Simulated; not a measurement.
# Pd2Si2La, PBE: a self-consistent calculation at fixed positions

Program: an electronic-structure code (development build), plane waves with its own PAW datasets. The cell is a known structure type with other elements put in, at an estimated volume. It was generated, and needn't be a real material.

## Input

Lengths are in Å, energies in eV and positions fractional. Keys for the starting density, mixing and convergence are left out.

```yaml
crystal:
  lattice:
    - [0.0, 4.212961, 0.0]
    - [4.212961, 0.0, 0.0]
    - [2.10648, 2.10648, -4.93126]
  atoms:
    - { symbol: Pd, position: [0.75, 0.25, 0.5] }
    - { symbol: Pd, position: [0.25, 0.75, 0.5] }
    - { symbol: Si, position: [0.375, 0.375, 0.25] }
    - { symbol: Si, position: [0.625, 0.625, 0.75] }
    - { symbol: La, position: [0.0, 0.0, 0.0] }
kpoints:
  mp_grid: { grid: [5, 5, 4], shift: [0.0, 0.0, 0.0] }
magnetization:
  spin_polarized: false
scf:
  occupations: { method: fermi_dirac }
  lower_state_search: "off"
hamiltonian:
  pseudopotentials: { kind: paw }
  xc: pbe
basis:
  ecutwfc: 420
```

## Result

- Free energy: -21471.9385 eV per cell, -4294.3877 eV per atom (its zero depends on the PAW datasets)
- Energy extrapolated to zero smearing: -21471.8952 eV per cell
- Valence electrons: 55
- k-points at the start of the run: 33
- Spin: not polarised

Electrons near each atom are the smooth valence density's integral over a sphere (radii in Å: Pd 1.40, Si 1.40, La 1.40). The spheres may overlap, only waves up to 11 Å⁻¹ are summed, and the values aren't ionic charges.

| Atom | Electrons |
|---|---|
| Pd 1 | 17.60 |
| Pd 2 | 17.60 |
| Si 3 | 3.69 |
| Si 4 | 3.69 |
| La 5 | 8.26 |

Long-wave Fourier components of the smooth valence density, as its integral over the cell times exp(-iG·r), in electrons:

| h k l | d, Å | Re | Im |
|---|---|---|---|
| 0 0 1 | 4.931 | -23.0 | 0.00 |
| 0 1 0 | 3.874 | 3.09 | 0.00 |
| 1 0 0 | 3.874 | 3.09 | 0.00 |
| 0 1 1 | 3.874 | 3.09 | 0.00 |
| 1 0 1 | 3.874 | 3.09 | 0.00 |
| 1 -1 0 | 2.979 | -17.2 | 0.00 |
| 1 1 1 | 2.979 | -17.2 | 0.00 |
| 0 1 -1 | 2.592 | 3.87 | 0.00 |
| 1 0 -1 | 2.592 | 3.87 | 0.00 |
| 0 1 2 | 2.592 | 3.86 | 0.00 |
| 1 0 2 | 2.592 | 3.86 | 0.00 |
| 1 1 0 | 2.550 | 22.9 | 0.00 |
| 1 1 2 | 2.550 | 22.9 | 0.00 |
| 1 -1 1 | 2.550 | 22.9 | 0.00 |

This state isn't known to be the ground state.
